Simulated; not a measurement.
# Gd5Pd4Ge6, a composed functional: a self-consistent calculation at fixed positions

Program: an electronic-structure code (development build), plane waves with its own PAW datasets. The cell is a known structure type with other elements put in, at an estimated volume. It was generated, and needn't be a real material.

## Input

Lengths are in Å, energies in eV and positions fractional. Keys for the starting density, mixing and convergence are left out.

```yaml
crystal:
  lattice:
    - [-2.17129073, 5.16508166, 7.18485679]
    - [4.34258247, 0.0, 0.0]
    - [2.17129073, 5.16508166, -7.18485679]
  atoms:
    - { symbol: Gd, position: [0.0, 0.0, 0.0] }
    - { symbol: Gd, position: [0.27248, 0.27248, 0.72752] }
    - { symbol: Gd, position: [0.72752, 0.72752, 0.27248] }
    - { symbol: Gd, position: [0.6719, 0.5, 0.6719] }
    - { symbol: Gd, position: [0.3281, 0.5, 0.3281] }
    - { symbol: Pd, position: [0.43572, 0.16844, 0.09884] }
    - { symbol: Pd, position: [0.90116, 0.16844, 0.56428] }
    - { symbol: Pd, position: [0.56428, 0.83156, 0.90116] }
    - { symbol: Pd, position: [0.09884, 0.83156, 0.43572] }
    - { symbol: Ge, position: [0.72997, 0.35364, 0.02269] }
    - { symbol: Ge, position: [0.97731, 0.35364, 0.27003] }
    - { symbol: Ge, position: [0.27003, 0.64636, 0.97731] }
    - { symbol: Ge, position: [0.02269, 0.64636, 0.72997] }
    - { symbol: Ge, position: [0.41114, 0.91114, 0.58886] }
    - { symbol: Ge, position: [0.58886, 0.08886, 0.41114] }
kpoints:
  mp_grid: { grid: [2, 4, 2], shift: [0.5, 0.0, 0.5] }
magnetization:
  spin_polarized: false
scf:
  occupations: { method: fermi_dirac }
  lower_state_search: "off"
hamiltonian:
  pseudopotentials: { kind: paw }
  xc: { exchange: { slater: 0.8, pbe: 0.2 }, correlation: pbe }
basis:
  ecutwfc: 420
```

## Result

- Free energy: -98058.1464 eV per cell, -6537.2098 eV per atom (its zero depends on the PAW datasets)
- Energy extrapolated to zero smearing: -98055.9928 eV per cell
- Valence electrons: 246
- k-points at the start of the run: 7
- Spin: not polarised

Electrons near each atom are the smooth valence density's integral over a sphere (radii in Å: Gd 1.40, Pd 1.40, Ge 1.40). The spheres may overlap, only waves up to 11 Å⁻¹ are summed, and the values aren't ionic charges.

| Atom | Electrons |
|---|---|
| Gd 1 | 15.69 |
| Gd 2 | 15.84 |
| Gd 3 | 15.84 |
| Gd 4 | 15.83 |
| Gd 5 | 15.83 |
| Pd 6 | 17.18 |
| Pd 7 | 17.18 |
| Pd 8 | 17.18 |
| Pd 9 | 17.18 |
| Ge 10 | 12.95 |
| Ge 11 | 12.95 |
| Ge 12 | 12.95 |
| Ge 13 | 12.95 |
| Ge 14 | 13.08 |
| Ge 15 | 13.08 |

Long-wave Fourier components of the smooth valence density, as its integral over the cell times exp(-iG·r), in electrons:

| h k l | d, Å | Re | Im |
|---|---|---|---|
| 0 0 1 | 8.388 | -6.93 | 0.00 |
| 1 0 0 | 8.388 | -6.93 | 0.00 |
| 1 0 -1 | 7.185 | -19.5 | 0.00 |
| 1 0 1 | 5.165 | -7.67 | 0.00 |
| 1 0 -2 | 4.346 | -9.83 | 0.00 |
| 2 0 -1 | 4.346 | -9.83 | 0.00 |
| 0 0 2 | 4.194 | 11.8 | 0.00 |
| 2 0 0 | 4.194 | 11.8 | 0.00 |
| 0 1 0 | 4.157 | 2.74 | 0.00 |
| 1 -1 -1 | 4.157 | 2.74 | 0.00 |
| 0 1 1 | 4.003 | -9.30 | 0.00 |
| 1 -1 0 | 4.003 | -9.30 | 0.00 |
| 2 0 -2 | 3.592 | -17.5 | 0.00 |
| 1 -1 -2 | 3.497 | 1.85 | 0.00 |

This state isn't known to be the ground state.
